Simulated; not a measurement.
# Lu, r2SCAN: a self-consistent calculation at fixed positions

Program: an electronic-structure code (development build), plane waves with its own PAW datasets. The cell is a known structure type with other elements put in, at an estimated volume. It was generated, and needn't be a real material.

## Input

Lengths are in Å, energies in eV and positions fractional. Keys for the starting density, mixing and convergence are left out.

```yaml
crystal:
  lattice:
    - [0.0, 2.252011, 2.252011]
    - [2.252011, 0.0, 2.252011]
    - [2.252011, 2.252011, 0.0]
  atoms:
    - { symbol: Lu, position: [0.0, 0.0, 0.0] }
kpoints:
  mp_grid: { grid: [7, 7, 7], shift: [0.0, 0.0, 0.0] }
magnetization:
  spin_polarized: false
scf:
  occupations: { method: methfessel_paxton, width: 0.0475 }
  lower_state_search: "off"
hamiltonian:
  pseudopotentials: { kind: paw }
  xc: r2scan
basis:
  ecutwfc: 500
```

## Result

- Free energy: -14743.4099 eV per cell, -14743.4099 eV per atom (its zero depends on the PAW datasets)
- Energy extrapolated to zero smearing: -14743.4099 eV per cell
- Valence electrons: 25
- k-points at the start of the run: 20
- Spin: not polarised

Electrons near each atom are the smooth valence density's integral over a sphere (radii in Å: Lu 1.40). The spheres may overlap, only waves up to 11 Å⁻¹ are summed, and the values aren't ionic charges.

| Atom | Electrons |
|---|---|
| Lu 1 | 23.16 |

Long-wave Fourier components of the smooth valence density, as its integral over the cell times exp(-iG·r), in electrons:

| h k l | d, Å | Re | Im |
|---|---|---|---|
| 0 0 1 | 2.600 | 15.6 | 0.00 |
| 0 1 0 | 2.600 | 15.6 | 0.00 |
| 1 0 0 | 2.600 | 15.6 | 0.00 |
| 1 1 1 | 2.600 | 15.6 | 0.00 |
| 0 1 1 | 2.252 | 14.0 | 0.00 |
| 1 0 1 | 2.252 | 14.0 | 0.00 |
| 1 1 0 | 2.252 | 14.0 | 0.00 |
| 1 2 1 | 1.592 | 9.46 | 0.00 |
| 2 1 1 | 1.592 | 9.46 | 0.00 |
| 0 1 -1 | 1.592 | 9.46 | 0.00 |
| 1 0 -1 | 1.592 | 9.46 | 0.00 |
| 1 1 2 | 1.592 | 9.46 | 0.00 |
| 1 -1 0 | 1.592 | 9.46 | 0.00 |
| 0 1 2 | 1.358 | 7.09 | 0.00 |

This state isn't known to be the ground state.
